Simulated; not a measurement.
# Si2Cr2S2, PBE with spin-orbit coupling: a self-consistent calculation at fixed positions

Program: an electronic-structure code (development build), plane waves with its own PAW datasets. The cell is a known structure type with other elements put in, at an estimated volume. It was generated, and needn't be a real material.

## Input

Lengths are in Å, energies in eV and positions fractional. Keys for the starting density, mixing and convergence are left out.

```yaml
crystal:
  lattice:
    - [3.40566727, 0.0, 0.0]
    - [0.0, 3.40566727, 0.0]
    - [0.0, 0.0, 7.54718495]
  atoms:
    - { symbol: Si, position: [0.0, 0.0, 0.0] }
    - { symbol: Si, position: [0.5, 0.5, 0.0] }
    - { symbol: Cr, position: [0.0, 0.5, 0.277], spin: 3, spin_axis: [1.0, 0.0, 0.0] }
    - { symbol: Cr, position: [0.5, 0.0, 0.723], spin: 3, spin_axis: [1.0, 0.0, 0.0] }
    - { symbol: S, position: [0.0, 0.5, 0.622] }
    - { symbol: S, position: [0.5, 0.0, 0.378] }
kpoints:
  mp_grid: { grid: [5, 5, 3], shift: [0.0, 0.0, 0.5] }
magnetization:
  noncollinear: true
  spin_orbit: true
scf:
  occupations: { method: methfessel_paxton, width: 0.0179 }
hamiltonian:
  pseudopotentials: { kind: paw_fr }
  xc: pbe
basis:
  ecutwfc: 420
```

## Result

- Free energy: -9832.3140 eV per cell, -1638.7190 eV per atom (its zero depends on the PAW datasets)
- Energy extrapolated to zero smearing: -9832.3140 eV per cell
- Valence electrons: 48
- k-points at the start of the run: 18
- Spin: spinor wavefunctions
- Total spin moment of the cell: about (4.6, 0.0, 0.0) μB

Electrons near each atom are the smooth valence density's integral over a sphere (radii in Å: Si 1.40, Cr 1.40, S 1.32). The spheres may overlap, only waves up to 11 Å⁻¹ are summed, and the values aren't ionic charges. The spin moments are the program's own, under a smooth weight round each atom that overlaps its neighbours', so an atom can show some of a neighbour's spin and they needn't add up to the total.

| Atom | Electrons | Spin moment (x, y, z), μB |
|---|---|---|
| Si 1 | 3.69 | -0.09, 0.00, 0.00 |
| Si 2 | 3.69 | -0.09, 0.00, 0.00 |
| Cr 3 | 13.31 | 2.29, 0.00, 0.00 |
| Cr 4 | 13.31 | 2.29, 0.00, 0.00 |
| S 5 | 5.36 | -0.07, 0.00, 0.00 |
| S 6 | 5.36 | -0.07, 0.00, 0.00 |

Long-wave Fourier components of the smooth valence density, as its integral over the cell times exp(-iG·r), in electrons:

| h k l | d, Å | Re | Im |
|---|---|---|---|
| 0 0 1 | 7.547 | -5.40 | 0.00 |
| 0 0 2 | 3.774 | -16.3 | 0.00 |
| 0 1 1 | 3.104 | 0.00 | 15.1 |
| 0 1 -1 | 3.104 | 0.00 | -15.1 |
| 1 0 1 | 3.104 | 0.00 | -15.1 |
| 1 0 -1 | 3.104 | 0.00 | 15.1 |
| 0 1 2 | 2.528 | 0.00 | -1.78 |
| 0 1 -2 | 2.528 | 0.00 | 1.78 |
| 1 0 2 | 2.528 | 0.00 | 1.78 |
| 1 0 -2 | 2.528 | 0.00 | -1.78 |
| 0 0 3 | 2.516 | 11.4 | 0.00 |
| 1 1 0 | 2.408 | -18.2 | 0.00 |
| 1 -1 0 | 2.408 | -18.2 | 0.00 |
| 1 1 1 | 2.294 | 5.16 | 0.00 |

This state isn't known to be the ground state.
